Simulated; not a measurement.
# Cr4Cl6, PBE: a self-consistent calculation at fixed positions

Program: an electronic-structure code (development build), plane waves with its own PAW datasets. The cell is a known structure type with other elements put in, at an estimated volume. It was generated, and needn't be a real material.

## Input

Lengths are in Å, energies in eV and positions fractional. Keys for the starting density, mixing and convergence are left out.

```yaml
crystal:
  lattice:
    - [6.35974343, 0.0, 0.0]
    - [-3.17987171, 5.50770602, 0.0]
    - [-3.17987171, 1.83590234, 5.99420659]
  atoms:
    - { symbol: Cr, position: [0.34766, 0.65234, 0.04298] }
    - { symbol: Cr, position: [0.15234, 0.84766, 0.45702] }
    - { symbol: Cr, position: [0.65234, 0.34766, 0.95702] }
    - { symbol: Cr, position: [0.84766, 0.15234, 0.54298] }
    - { symbol: Cl, position: [0.5549, 0.75, 0.75] }
    - { symbol: Cl, position: [0.25, 0.0549, 0.75] }
    - { symbol: Cl, position: [0.9451, 0.4451, 0.75] }
    - { symbol: Cl, position: [0.4451, 0.25, 0.25] }
    - { symbol: Cl, position: [0.75, 0.9451, 0.25] }
    - { symbol: Cl, position: [0.0549, 0.5549, 0.25] }
  symmetry: { detect: false, time_reversal: true }
kpoints:
  mp_grid: { grid: [4, 4, 3], shift: [0.5, 0.5, 0.0] }
magnetization:
  spin_polarized: true
scf:
  occupations: { method: fermi_dirac, width: 0.0139 }
  lower_state_search: "off"
hamiltonian:
  pseudopotentials: { kind: paw }
  xc: pbe
basis:
  ecutwfc: 420
```

## Result

- Free energy: -19993.8851 eV per cell, -1999.3885 eV per atom (its zero depends on the PAW datasets)
- Energy extrapolated to zero smearing: -19993.8808 eV per cell
- Valence electrons: 98
- k-points at the start of the run: 24
- Spin: collinear
- Total spin moment of the cell: about 0.0 μB

Electrons near each atom are the smooth valence density's integral over a sphere (radii in Å: Cr 1.40, Cl 1.28). The spheres may overlap, only waves up to 11 Å⁻¹ are summed, and the values aren't ionic charges. The spin moments are the program's own, from other spheres that don't overlap.

| Atom | Electrons | Spin moment, μB |
|---|---|---|
| Cr 1 | 12.96 | 3.75 |
| Cr 2 | 12.96 | -3.75 |
| Cr 3 | 12.96 | -3.75 |
| Cr 4 | 12.96 | 3.75 |
| Cl 5 | 6.28 | 0.00 |
| Cl 6 | 6.28 | 0.00 |
| Cl 7 | 6.29 | 0.00 |
| Cl 8 | 6.28 | 0.00 |
| Cl 9 | 6.28 | 0.00 |
| Cl 10 | 6.29 | 0.00 |

Long-wave Fourier components of the smooth valence density, as its integral over the cell times exp(-iG·r), in electrons:

| h k l | d, Å | Re | Im |
|---|---|---|---|
| 0 1 1 | 4.697 | -19.0 | 0.00 |
| 1 0 -1 | 4.697 | -19.0 | 0.00 |
| 1 -1 0 | 4.697 | -19.0 | 0.00 |
| 0 1 -1 | 3.483 | -28.8 | 0.00 |
| 1 0 1 | 3.483 | -28.8 | 0.00 |
| 1 -1 -2 | 3.483 | -28.8 | 0.00 |
| 1 1 0 | 3.180 | 28.0 | 0.00 |
| 1 -2 -1 | 3.180 | 28.0 | 0.00 |
| 2 -1 -1 | 3.180 | 28.0 | 0.00 |
| 0 0 2 | 2.997 | 11.3 | 0.00 |
| 1 1 1 | 2.809 | 16.0 | 0.00 |
| 1 -2 -2 | 2.809 | -16.0 | 0.00 |
| 1 1 -1 | 2.809 | -16.0 | 0.00 |
| 1 -2 0 | 2.809 | 16.0 | 0.00 |

This state isn't known to be the ground state.
